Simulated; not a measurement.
# Sr8Mg4Al11Sn, r2SCAN: a self-consistent calculation at fixed positions

Program: an electronic-structure code (development build), plane waves with its own PAW datasets. The cell is a crystal's, with a point defect. It was generated, and needn't be a real material.

## Input

Lengths are in Å, energies in eV and positions fractional. Keys for the starting density, mixing and convergence are left out.

```yaml
crystal:
  lattice:
    - [9.678804, 5.5911, -0.024441]
    - [-3.211628, 5.565743, 0.007187]
    - [-0.025173, -0.001323, 10.258064]
  atoms:
    - { symbol: Sr, position: [0.208191, 0.484972, 0.048123] }
    - { symbol: Sr, position: [0.665625, 0.976119, 0.023683] }
    - { symbol: Sr, position: [0.333446, 0.044682, 0.557664] }
    - { symbol: Sr, position: [0.837684, 0.575596, 0.562576] }
    - { symbol: Sr, position: [0.151822, 0.476126, 0.412417] }
    - { symbol: Sr, position: [0.696912, 0.015877, 0.456696] }
    - { symbol: Sr, position: [0.323991, 0.978529, 0.914511] }
    - { symbol: Sr, position: [0.825859, 0.502462, 0.926626] }
    - { symbol: Mg, position: [0.005992, 0.041773, 0.992725] }
    - { symbol: Mg, position: [0.492094, 0.530476, 0.975947] }
    - { symbol: Mg, position: [0.000419, 0.023425, 0.490104] }
    - { symbol: Mg, position: [0.531639, 0.518641, 0.531431] }
    - { symbol: Al, position: [0.455455, 0.326458, 0.251148] }
    - { symbol: Al, position: [0.897949, 0.775785, 0.254426] }
    - { symbol: Al, position: [0.08019, 0.752893, 0.766856] }
    - { symbol: Al, position: [0.567271, 0.240862, 0.744078] }
    - { symbol: Al, position: [0.18164, 0.074164, 0.27411] }
    - { symbol: Al, position: [0.692135, 0.555975, 0.240584] }
    - { symbol: Al, position: [0.092733, 0.198371, 0.726862] }
    - { symbol: Sn, position: [0.582176, 0.642027, 0.728879] }
    - { symbol: Al, position: [0.42871, 0.745646, 0.274656] }
    - { symbol: Al, position: [0.937005, 0.163388, 0.272825] }
    - { symbol: Al, position: [0.337075, 0.476778, 0.777319] }
    - { symbol: Al, position: [0.851539, 0.00282, 0.770186] }
kpoints:
  mp_grid: { grid: [2, 3, 2], shift: [0.5, 0.5, 0.0] }
magnetization:
  spin_polarized: false
scf:
  occupations: { method: fermi_dirac }
  lower_state_search: "off"
hamiltonian:
  pseudopotentials: { kind: paw }
  xc: r2scan
basis:
  ecutwfc: 500
```

## Result

- Free energy: -48128.0984 eV per cell, -2005.3374 eV per atom (its zero depends on the PAW datasets)
- Energy extrapolated to zero smearing: -48127.8531 eV per cell
- Valence electrons: 167
- k-points at the start of the run: 6
- Spin: not polarised

Electrons near each atom are the smooth valence density's integral over a sphere (radii in Å: Sr 1.40, Mg 1.40, Al 1.40, Sn 1.40). The spheres may overlap, only waves up to 11 Å⁻¹ are summed, and the values aren't ionic charges.

| Atom | Electrons |
|---|---|
| Sr 1 | 8.02 |
| Sr 2 | 7.99 |
| Sr 3 | 7.99 |
| Sr 4 | 8.02 |
| Sr 5 | 8.02 |
| Sr 6 | 8.00 |
| Sr 7 | 8.01 |
| Sr 8 | 7.98 |
| Mg 9 | 8.79 |
| Mg 10 | 8.92 |
| Mg 11 | 8.96 |
| Mg 12 | 9.16 |
| Al 13 | 1.73 |
| Al 14 | 1.89 |
| Al 15 | 1.75 |
| Al 16 | 1.92 |
| Al 17 | 1.81 |
| Al 18 | 1.76 |
| Al 19 | 1.80 |
| Sn 20 | 12.51 |
| Al 21 | 1.72 |
| Al 22 | 1.96 |
| Al 23 | 1.86 |
| Al 24 | 1.80 |

Long-wave Fourier components of the smooth valence density, as its integral over the cell times exp(-iG·r), in electrons:

| h k l | d, Å | Re | Im |
|---|---|---|---|
| 1 0 0 | 11.178 | -8.91 | 6.70 |
| 0 0 1 | 10.258 | -2.00 | 17.8 |
| 1 0 -1 | 7.574 | 4.01 | 8.88 |
| 1 0 1 | 7.541 | -9.27 | -18.9 |
| 0 1 0 | 6.426 | -6.09 | 7.61 |
| 2 0 0 | 5.589 | 9.34 | -8.27 |
| 1 1 0 | 5.572 | 8.67 | -14.8 |
| 1 -1 0 | 5.570 | 32.1 | 8.25 |
| 0 1 1 | 5.451 | -10.6 | -5.53 |
| 0 1 -1 | 5.440 | 7.54 | 7.35 |
| 0 0 2 | 5.129 | 43.8 | 6.70 |
| 2 0 -1 | 4.917 | -0.97 | -2.64 |
| 1 -1 -1 | 4.903 | -16.4 | -3.06 |
| 2 0 1 | 4.899 | -6.30 | 10.6 |

This state isn't known to be the ground state.
